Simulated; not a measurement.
# Nb2N2, PBE: a self-consistent calculation at fixed positions

Program: an electronic-structure code (development build), plane waves with its own PAW datasets. The cell is strained, with displaced atoms. It was generated, and needn't be a real material.

## Input

Lengths are in Å, energies in eV and positions fractional. Keys for the starting density, mixing and convergence are left out.

```yaml
crystal:
  lattice:
    - [-2.14283, 0.058465, 2.223712]
    - [2.083724, -0.016496, 2.164607]
    - [-0.074961, 4.362325, 0.041969]
  atoms:
    - { symbol: Nb, position: [0.032058, 0.022104, 0.518752] }
    - { symbol: Nb, position: [0.503947, 0.481617, 0.984131] }
    - { symbol: "N", position: [0.010191, 0.959696, 0.999595] }
    - { symbol: "N", position: [0.470598, 0.514701, 0.49726] }
kpoints:
  mp_grid: { grid: [6, 6, 4], shift: [0.0, 0.0, 0.5] }
magnetization:
  spin_polarized: false
scf:
  occupations: { method: fermi_dirac }
  lower_state_search: "off"
hamiltonian:
  pseudopotentials: { kind: paw }
  xc: pbe
basis:
  ecutwfc: 420
```

## Result

- Free energy: -9875.8872 eV per cell, -2468.9718 eV per atom (its zero depends on the PAW datasets)
- Energy extrapolated to zero smearing: -9875.8578 eV per cell
- Valence electrons: 36
- k-points at the start of the run: 72
- Spin: not polarised

Electrons near each atom are the smooth valence density's integral over a sphere (radii in Å: Nb 1.40, N 1.02). The spheres may overlap, only waves up to 11 Å⁻¹ are summed, and the values aren't ionic charges.

| Atom | Electrons |
|---|---|
| Nb 1 | 12.08 |
| Nb 2 | 12.00 |
| N 3 | 5.18 |
| N 4 | 5.21 |

Long-wave Fourier components of the smooth valence density, as its integral over the cell times exp(-iG·r), in electrons:

| h k l | d, Å | Re | Im |
|---|---|---|---|
| 0 0 1 | 4.360 | 0.02 | 2.00 |
| 1 0 0 | 3.084 | -0.08 | -2.12 |
| 0 1 0 | 3.002 | -0.12 | -0.57 |
| 1 0 1 | 2.564 | -5.07 | 1.79 |
| 0 1 -1 | 2.487 | -5.14 | 0.44 |
| 1 0 -1 | 2.474 | -4.94 | 1.41 |
| 0 1 1 | 2.459 | -4.69 | 0.73 |
| 1 1 0 | 2.193 | 13.4 | -0.40 |
| 0 0 2 | 2.180 | 13.3 | -0.06 |
| 1 -1 0 | 2.112 | 12.5 | -0.92 |
| 1 1 1 | 1.974 | 0.28 | 2.48 |
| 1 1 -1 | 1.945 | 0.04 | 0.95 |
| 1 -1 1 | 1.927 | 0.04 | -0.70 |
| 1 -1 -1 | 1.875 | -0.13 | -2.03 |

This state isn't known to be the ground state.
